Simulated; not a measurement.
# SnSrLi2S4Br, PBE: a self-consistent calculation at fixed positions

Program: an electronic-structure code (development build), plane waves with its own PAW datasets. The cell is a crystal's, with a point defect. It was generated, and needn't be a real material.

## Input

Lengths are in Å, energies in eV and positions fractional. Keys for the starting density, mixing and convergence are left out.

```yaml
crystal:
  lattice:
    - [-3.680128, 3.594843, 4.115258]
    - [3.700828, -3.602572, 4.139166]
    - [3.521289, 3.443733, -4.121758]
  atoms:
    - { symbol: Sn, position: [0.00037, 0.000554, 0.001603] }
    - { symbol: Sr, position: [0.493445, 0.498896, 8.9e-05] }
    - { symbol: Li, position: [0.252773, 0.757367, 0.506922] }
    - { symbol: Li, position: [0.758433, 0.254747, 0.501812] }
    - { symbol: S, position: [0.048492, 0.042939, 0.418914] }
    - { symbol: S, position: [0.966451, 0.38043, 0.001805] }
    - { symbol: S, position: [0.623359, 0.626984, 0.59254] }
    - { symbol: S, position: [0.387291, 0.970078, 0.999774] }
    - { symbol: Br, position: [0.400099, 0.907119, 0.298142] }
kpoints:
  mp_grid: { grid: [4, 4, 4], shift: [0.0, 0.0, 0.5] }
magnetization:
  spin_polarized: false
scf:
  occupations: { method: fermi_dirac, width: 0.0179 }
  lower_state_search: "off"
hamiltonian:
  pseudopotentials: { kind: paw }
  xc: pbe
basis:
  ecutwfc: 420
```

## Result

- Free energy: -16375.0072 eV per cell, -1819.4452 eV per atom (its zero depends on the PAW datasets)
- Energy extrapolated to zero smearing: -16375.0044 eV per cell
- Valence electrons: 61
- k-points at the start of the run: 32
- Spin: not polarised

Electrons near each atom are the smooth valence density's integral over a sphere (radii in Å: Sn 1.40, Sr 1.40, Li 1.40, S 1.32, Br 1.40). The spheres may overlap, only waves up to 11 Å⁻¹ are summed, and the values aren't ionic charges.

| Atom | Electrons |
|---|---|
| Sn 1 | 12.24 |
| Sr 2 | 7.94 |
| Li 3 | 2.78 |
| Li 4 | 2.79 |
| S 5 | 5.30 |
| S 6 | 5.25 |
| S 7 | 5.28 |
| S 8 | 5.52 |
| Br 9 | 6.48 |

Long-wave Fourier components of the smooth valence density, as its integral over the cell times exp(-iG·r), in electrons:

| h k l | d, Å | Re | Im |
|---|---|---|---|
| 0 1 0 | 5.446 | 10.9 | 2.54 |
| 1 0 -1 | 5.420 | 10.7 | -2.79 |
| 0 1 -1 | 5.358 | 2.28 | 3.19 |
| 1 0 0 | 5.349 | 2.10 | -3.46 |
| 1 -1 0 | 5.153 | 9.86 | 0.19 |
| 0 0 1 | 4.928 | 13.0 | -4.51 |
| 1 1 -1 | 4.127 | 7.48 | 0.80 |
| 1 -1 -1 | 3.608 | 8.18 | -3.18 |
| 1 -1 1 | 3.517 | 7.93 | 3.86 |
| 0 2 -1 | 3.229 | 14.1 | 9.49 |
| 2 0 -1 | 3.214 | 14.4 | 9.66 |
| 1 1 0 | 3.167 | 15.0 | -12.1 |
| 1 1 -2 | 3.161 | 15.4 | -5.40 |
| 1 -2 0 | 3.046 | -0.11 | -3.58 |

This state isn't known to be the ground state.
